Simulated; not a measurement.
# Rb2F8Br2, r2SCAN: a self-consistent calculation at fixed positions

Program: an electronic-structure code (development build), plane waves with its own PAW datasets. The cell is a known structure type with other elements put in, at an estimated volume. It was generated, and needn't be a real material.

## Input

Lengths are in Å, energies in eV and positions fractional. Keys for the starting density, mixing and convergence are left out.

```yaml
crystal:
  lattice:
    - [0.0, 6.218525, 0.0]
    - [6.218525, 0.0, 0.0]
    - [3.109262, 3.109262, -5.593648]
  atoms:
    - { symbol: Rb, position: [0.25, 0.25, 0.5] }
    - { symbol: Rb, position: [0.75, 0.75, 0.5] }
    - { symbol: F, position: [0.773, 0.273, 0.758] }
    - { symbol: F, position: [0.273, 0.469, 0.758] }
    - { symbol: F, position: [0.469, 0.969, 0.758] }
    - { symbol: F, position: [0.969, 0.773, 0.758] }
    - { symbol: F, position: [0.727, 0.531, 0.242] }
    - { symbol: F, position: [0.227, 0.727, 0.242] }
    - { symbol: F, position: [0.031, 0.227, 0.242] }
    - { symbol: F, position: [0.531, 0.031, 0.242] }
    - { symbol: Br, position: [0.5, 0.0, 0.0] }
    - { symbol: Br, position: [0.0, 0.5, 0.0] }
kpoints:
  mp_grid: { grid: [4, 4, 3], shift: [0.0, 0.0, 0.0] }
magnetization:
  spin_polarized: false
scf:
  occupations: { method: fermi_dirac }
  lower_state_search: "off"
hamiltonian:
  pseudopotentials: { kind: paw }
  xc: r2scan
basis:
  ecutwfc: 500
```

## Result

- Free energy: -18617.2993 eV per cell, -1551.4416 eV per atom (its zero depends on the PAW datasets)
- Energy extrapolated to zero smearing: -18617.2993 eV per cell
- Valence electrons: 88
- k-points at the start of the run: 17
- Spin: not polarised

Electrons near each atom are the smooth valence density's integral over a sphere (radii in Å: Rb 1.40, F 0.96, Br 1.40). The spheres may overlap, only waves up to 11 Å⁻¹ are summed, and the values aren't ionic charges.

| Atom | Electrons |
|---|---|
| Rb 1 | 7.49 |
| Rb 2 | 7.49 |
| F 3 | 6.70 |
| F 4 | 6.70 |
| F 5 | 6.70 |
| F 6 | 6.70 |
| F 7 | 6.70 |
| F 8 | 6.70 |
| F 9 | 6.70 |
| F 10 | 6.70 |
| Br 11 | 6.62 |
| Br 12 | 6.62 |

Long-wave Fourier components of the smooth valence density, as its integral over the cell times exp(-iG·r), in electrons:

| h k l | d, Å | Re | Im |
|---|---|---|---|
| 0 0 1 | 5.594 | -1.07 | 0.00 |
| 1 1 1 | 4.397 | -13.2 | 0.00 |
| 1 -1 0 | 4.397 | -13.2 | 0.00 |
| 1 1 0 | 3.457 | -17.0 | 0.00 |
| 1 -1 1 | 3.457 | -17.0 | 0.00 |
| 1 -1 -1 | 3.457 | -17.0 | 0.00 |
| 1 1 2 | 3.457 | -17.0 | 0.00 |
| 0 2 1 | 3.109 | -0.78 | 0.00 |
| 2 0 1 | 3.109 | -0.78 | 0.00 |
| 0 0 2 | 2.797 | -29.6 | 0.00 |
| 0 2 0 | 2.718 | -4.07 | 0.00 |
| 0 2 2 | 2.718 | -4.07 | 0.00 |
| 2 0 0 | 2.718 | -4.07 | 0.00 |
| 2 0 2 | 2.718 | -4.07 | 0.00 |

This state isn't known to be the ground state.
